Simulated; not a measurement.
# Cs2SmMn2Se6, PBE: a self-consistent calculation at fixed positions

Program: an electronic-structure code (development build), plane waves with its own PAW datasets. The cell is a crystal's, with a point defect. It was generated, and needn't be a real material.

## Input

Lengths are in Å, energies in eV and positions fractional. Keys for the starting density, mixing and convergence are left out.

```yaml
crystal:
  lattice:
    - [4.292693, -0.102829, -0.08106]
    - [2.335932, -8.000377, -0.089052]
    - [0.213468, -0.069306, -10.939046]
  atoms:
    - { symbol: Cs, position: [0.821256, 0.510788, 0.75008] }
    - { symbol: Cs, position: [0.168495, 0.502706, 0.261943] }
    - { symbol: Sm, position: [0.94839, 0.992057, 0.98616] }
    - { symbol: Mn, position: [0.399475, 0.081666, 0.761336] }
    - { symbol: Mn, position: [0.54708, 0.918979, 0.240167] }
    - { symbol: Se, position: [0.399374, 0.236483, 0.945776] }
    - { symbol: Se, position: [0.637982, 0.752617, 0.410047] }
    - { symbol: Se, position: [0.600922, 0.773462, 0.039431] }
    - { symbol: Se, position: [0.392777, 0.216432, 0.582664] }
    - { symbol: Se, position: [0.995235, 0.88216, 0.737148] }
    - { symbol: Se, position: [0.933666, 0.105809, 0.256392] }
kpoints:
  mp_grid: { grid: [5, 3, 2], shift: [0.5, 0.5, 0.5] }
magnetization:
  spin_polarized: false
scf:
  occupations: { method: fermi_dirac }
  lower_state_search: "off"
hamiltonian:
  pseudopotentials: { kind: paw }
  xc: pbe
basis:
  ecutwfc: 420
```

## Result

- Free energy: -60200.0239 eV per cell, -5472.7294 eV per atom (its zero depends on the PAW datasets)
- Energy extrapolated to zero smearing: -60199.4973 eV per cell
- Valence electrons: 160
- k-points at the start of the run: 15
- Spin: not polarised

Electrons near each atom are the smooth valence density's integral over a sphere (radii in Å: Cs 1.40, Sm 1.40, Mn 1.40, Se 1.40). The spheres may overlap, only waves up to 11 Å⁻¹ are summed, and the values aren't ionic charges.

| Atom | Electrons |
|---|---|
| Cs 1 | 6.68 |
| Cs 2 | 6.71 |
| Sm 3 | 13.76 |
| Mn 4 | 14.39 |
| Mn 5 | 14.33 |
| Se 6 | 15.08 |
| Se 7 | 14.96 |
| Se 8 | 15.06 |
| Se 9 | 14.92 |
| Se 10 | 14.90 |
| Se 11 | 14.87 |

Long-wave Fourier components of the smooth valence density, as its integral over the cell times exp(-iG·r), in electrons:

| h k l | d, Å | Re | Im |
|---|---|---|---|
| 0 0 1 | 10.933 | 17.5 | 2.05 |
| 0 1 0 | 7.942 | 53.9 | 2.41 |
| 0 1 1 | 6.460 | 32.0 | 2.20 |
| 0 1 -1 | 6.392 | -2.93 | -1.20 |
| 0 0 2 | 5.466 | -17.1 | 5.07 |
| 0 1 2 | 4.526 | -20.6 | -1.88 |
| 0 1 -2 | 4.480 | -10.4 | 1.58 |
| 1 1 0 | 4.189 | -34.1 | 6.59 |
| 1 0 0 | 4.090 | -20.8 | 7.50 |
| 0 2 0 | 3.971 | -12.4 | -2.62 |
| 1 1 1 | 3.965 | -11.4 | 0.13 |
| 1 0 1 | 3.873 | 23.0 | 4.16 |
| 1 1 -1 | 3.860 | 26.3 | 5.70 |
| 1 0 -1 | 3.789 | -17.1 | 0.10 |

This state isn't known to be the ground state.
